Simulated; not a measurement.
# PbSb6Zn, a composed functional: a self-consistent calculation at fixed positions

Program: an electronic-structure code (development build), plane waves with its own PAW datasets. The cell is a known structure type with other elements put in, at an estimated volume. It was generated, and needn't be a real material.

## Input

Lengths are in Å, energies in eV and positions fractional. Keys for the starting density, mixing and convergence are left out.

```yaml
crystal:
  lattice:
    - [3.219542, 5.576407, 0.0]
    - [-3.219542, 5.576407, 0.0]
    - [0.0, -3.717601, 5.829373]
  atoms:
    - { symbol: Pb, position: [0.5, 0.5, 0.5] }
    - { symbol: Sb, position: [0.239, 0.619, 0.76] }
    - { symbol: Sb, position: [0.902, 0.239, 0.76] }
    - { symbol: Sb, position: [0.619, 0.902, 0.76] }
    - { symbol: Sb, position: [0.761, 0.381, 0.24] }
    - { symbol: Sb, position: [0.098, 0.761, 0.24] }
    - { symbol: Sb, position: [0.381, 0.098, 0.24] }
    - { symbol: Zn, position: [0.0, 0.0, 0.0] }
kpoints:
  mp_grid: { grid: [4, 4, 3], shift: [0.5, 0.5, 0.5] }
magnetization:
  spin_polarized: false
scf:
  occupations: { method: fermi_dirac }
  lower_state_search: "off"
hamiltonian:
  pseudopotentials: { kind: paw }
  xc: { exchange: b88, correlation: lda }
basis:
  ecutwfc: 420
```

## Result

- Free energy: -54776.8325 eV per cell, -6847.1041 eV per atom (its zero depends on the PAW datasets)
- Energy extrapolated to zero smearing: -54776.7527 eV per cell
- Valence electrons: 116
- k-points at the start of the run: 24
- Spin: not polarised

Electrons near each atom are the smooth valence density's integral over a sphere (radii in Å: Pb 1.40, Sb 1.40, Zn 1.40). The spheres may overlap, only waves up to 11 Å⁻¹ are summed, and the values aren't ionic charges.

| Atom | Electrons |
|---|---|
| Pb 1 | 12.71 |
| Sb 2 | 13.20 |
| Sb 3 | 13.20 |
| Sb 4 | 13.20 |
| Sb 5 | 13.20 |
| Sb 6 | 13.20 |
| Sb 7 | 13.20 |
| Zn 8 | 12.24 |

Long-wave Fourier components of the smooth valence density, as its integral over the cell times exp(-iG·r), in electrons:

| h k l | d, Å | Re | Im |
|---|---|---|---|
| 0 0 1 | 5.829 | 4.01 | 0.00 |
| 0 1 0 | 5.313 | 3.16 | 0.00 |
| 1 0 0 | 5.313 | 3.17 | 0.00 |
| 1 1 -1 | 5.313 | 3.16 | 0.00 |
| 0 1 -1 | 4.702 | 26.9 | 0.00 |
| 1 0 -1 | 4.702 | 26.9 | 0.00 |
| 1 1 0 | 4.702 | 26.9 | 0.00 |
| 0 1 1 | 3.441 | 12.7 | 0.00 |
| 1 1 -2 | 3.441 | 12.7 | 0.00 |
| 1 0 1 | 3.441 | 12.7 | 0.00 |
| 1 2 -1 | 3.220 | -10.5 | 0.00 |
| 1 -1 0 | 3.220 | -10.4 | 0.00 |
| 2 1 -1 | 3.220 | -10.5 | 0.00 |
| 0 1 -2 | 2.963 | -1.12 | 0.00 |

This state isn't known to be the ground state.
